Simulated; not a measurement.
# Pd2LuIn, a composed functional: a self-consistent calculation at fixed positions

Program: an electronic-structure code (development build), plane waves with its own PAW datasets. The cell is a known structure type with other elements put in, at an estimated volume. It was generated, and needn't be a real material.

## Input

Lengths are in Å, energies in eV and positions fractional. Keys for the starting density, mixing and convergence are left out.

```yaml
crystal:
  lattice:
    - [0.0, 3.33174, 3.33174]
    - [3.33174, 0.0, 3.33174]
    - [3.33174, 3.33174, 0.0]
  atoms:
    - { symbol: Pd, position: [0.25, 0.25, 0.25] }
    - { symbol: Pd, position: [0.75, 0.75, 0.75] }
    - { symbol: Lu, position: [0.5, 0.5, 0.5] }
    - { symbol: In, position: [0.0, 0.0, 0.0] }
kpoints:
  mp_grid: { grid: [5, 5, 5], shift: [0.0, 0.0, 0.0] }
magnetization:
  spin_polarized: false
scf:
  occupations: { method: fermi_dirac }
  lower_state_search: "off"
hamiltonian:
  pseudopotentials: { kind: paw }
  xc:
    exchange: { pbe: { weight: 1.0, kappa: 0.543, mu: 0.1309 } }
    correlation: lyp
basis:
  ecutwfc: 420
```

## Result

- Free energy: -33908.7656 eV per cell, -8477.1914 eV per atom (its zero depends on the PAW datasets)
- Energy extrapolated to zero smearing: -33908.7299 eV per cell
- Valence electrons: 74
- k-points at the start of the run: 10
- Spin: not polarised

Electrons near each atom are the smooth valence density's integral over a sphere (radii in Å: Pd 1.40, Lu 1.40, In 1.40). The spheres may overlap, only waves up to 11 Å⁻¹ are summed, and the values aren't ionic charges.

| Atom | Electrons |
|---|---|
| Pd 1 | 17.36 |
| Pd 2 | 17.36 |
| Lu 3 | 22.99 |
| In 4 | 11.60 |

Long-wave Fourier components of the smooth valence density, as its integral over the cell times exp(-iG·r), in electrons:

| h k l | d, Å | Re | Im |
|---|---|---|---|
| 0 1 0 | 3.847 | -10.3 | 0.00 |
| 1 0 0 | 3.847 | -10.3 | 0.00 |
| 1 1 1 | 3.847 | -10.3 | 0.00 |
| 0 0 1 | 3.847 | -10.3 | 0.00 |
| 0 1 1 | 3.332 | 1.23 | 0.00 |
| 1 0 1 | 3.332 | 1.23 | 0.00 |
| 1 1 0 | 3.332 | 1.23 | 0.00 |
| 1 2 1 | 2.356 | 38.8 | 0.00 |
| 2 1 1 | 2.356 | 38.8 | 0.00 |
| 0 1 -1 | 2.356 | 38.8 | 0.00 |
| 1 0 -1 | 2.356 | 38.8 | 0.00 |
| 1 1 2 | 2.356 | 38.8 | 0.00 |
| 1 -1 0 | 2.356 | 38.8 | 0.00 |
| 1 1 -1 | 2.009 | -7.85 | 0.00 |

This state isn't known to be the ground state.
